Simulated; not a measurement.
# Rb2Gd6Fe, a composed functional: a self-consistent calculation at fixed positions

Program: an electronic-structure code (development build), plane waves with its own PAW datasets. The cell is a known structure type with other elements put in, then strained and with its atoms displaced. It was generated, and needn't be a real material.

## Input

Lengths are in Å, energies in eV and positions fractional. Keys for the starting density, mixing and convergence are left out.

```yaml
crystal:
  lattice:
    - [4.37584, 7.451514, -0.038257]
    - [-4.295889, 7.405354, -0.043173]
    - [0.002492, -0.023829, 4.342134]
  atoms:
    - { symbol: Rb, position: [0.341412, 0.328444, 0.480088] }
    - { symbol: Rb, position: [0.663447, 0.663797, 0.500193] }
    - { symbol: Gd, position: [0.22636, 0.775914, 0.500486] }
    - { symbol: Gd, position: [0.762164, 0.980239, 0.545172] }
    - { symbol: Gd, position: [0.99633, 0.240298, 0.484493] }
    - { symbol: Gd, position: [0.597658, 0.423389, 0.999079] }
    - { symbol: Gd, position: [0.405285, 0.981796, 0.983755] }
    - { symbol: Gd, position: [0.999285, 0.599383, 0.000527] }
    - { symbol: Fe, position: [0.998847, 0.00489, 0.008561] }
kpoints:
  mp_grid: { grid: [3, 3, 4], shift: [0.5, 0.0, 0.5] }
magnetization:
  spin_polarized: false
scf:
  occupations: { method: fermi_dirac, width: 0.02 }
hamiltonian:
  pseudopotentials: { kind: paw }
  xc: { exchange: r2scan, correlation: pbe }
basis:
  ecutwfc: 500
```

## Result

- Free energy: -67055.4842 eV per cell, -7450.6094 eV per atom (its zero depends on the PAW datasets)
- Energy extrapolated to zero smearing: -67055.4753 eV per cell
- Valence electrons: 142
- k-points at the start of the run: 18
- Spin: not polarised

Electrons near each atom are the smooth valence density's integral over a sphere (radii in Å: Rb 1.40, Gd 1.40, Fe 1.40). The spheres may overlap, only waves up to 11 Å⁻¹ are summed, and the values aren't ionic charges.

| Atom | Electrons |
|---|---|
| Rb 1 | 7.60 |
| Rb 2 | 7.66 |
| Gd 3 | 15.89 |
| Gd 4 | 15.87 |
| Gd 5 | 15.88 |
| Gd 6 | 15.86 |
| Gd 7 | 15.86 |
| Gd 8 | 15.85 |
| Fe 9 | 15.41 |

Long-wave Fourier components of the smooth valence density, as its integral over the cell times exp(-iG·r), in electrons:

| h k l | d, Å | Re | Im |
|---|---|---|---|
| 1 0 0 | 7.524 | 16.4 | 1.08 |
| 0 1 0 | 7.454 | 15.9 | 5.02 |
| 1 1 0 | 7.428 | 15.3 | -3.91 |
| 0 0 1 | 4.342 | 2.54 | 2.44 |
| 1 -1 0 | 4.336 | -1.07 | -3.56 |
| 2 1 0 | 4.320 | -2.35 | 3.24 |
| 1 2 0 | 4.280 | -5.51 | -3.00 |
| 1 0 -1 | 3.768 | -1.49 | 2.83 |
| 1 1 -1 | 3.767 | 0.94 | -0.70 |
| 0 1 -1 | 3.763 | -3.09 | -2.94 |
| 2 0 0 | 3.762 | 17.7 | -0.90 |
| 1 0 1 | 3.753 | -7.96 | -2.00 |
| 0 1 1 | 3.741 | -7.75 | 5.44 |
| 1 1 1 | 3.731 | -5.50 | -3.60 |

This state isn't known to be the ground state.
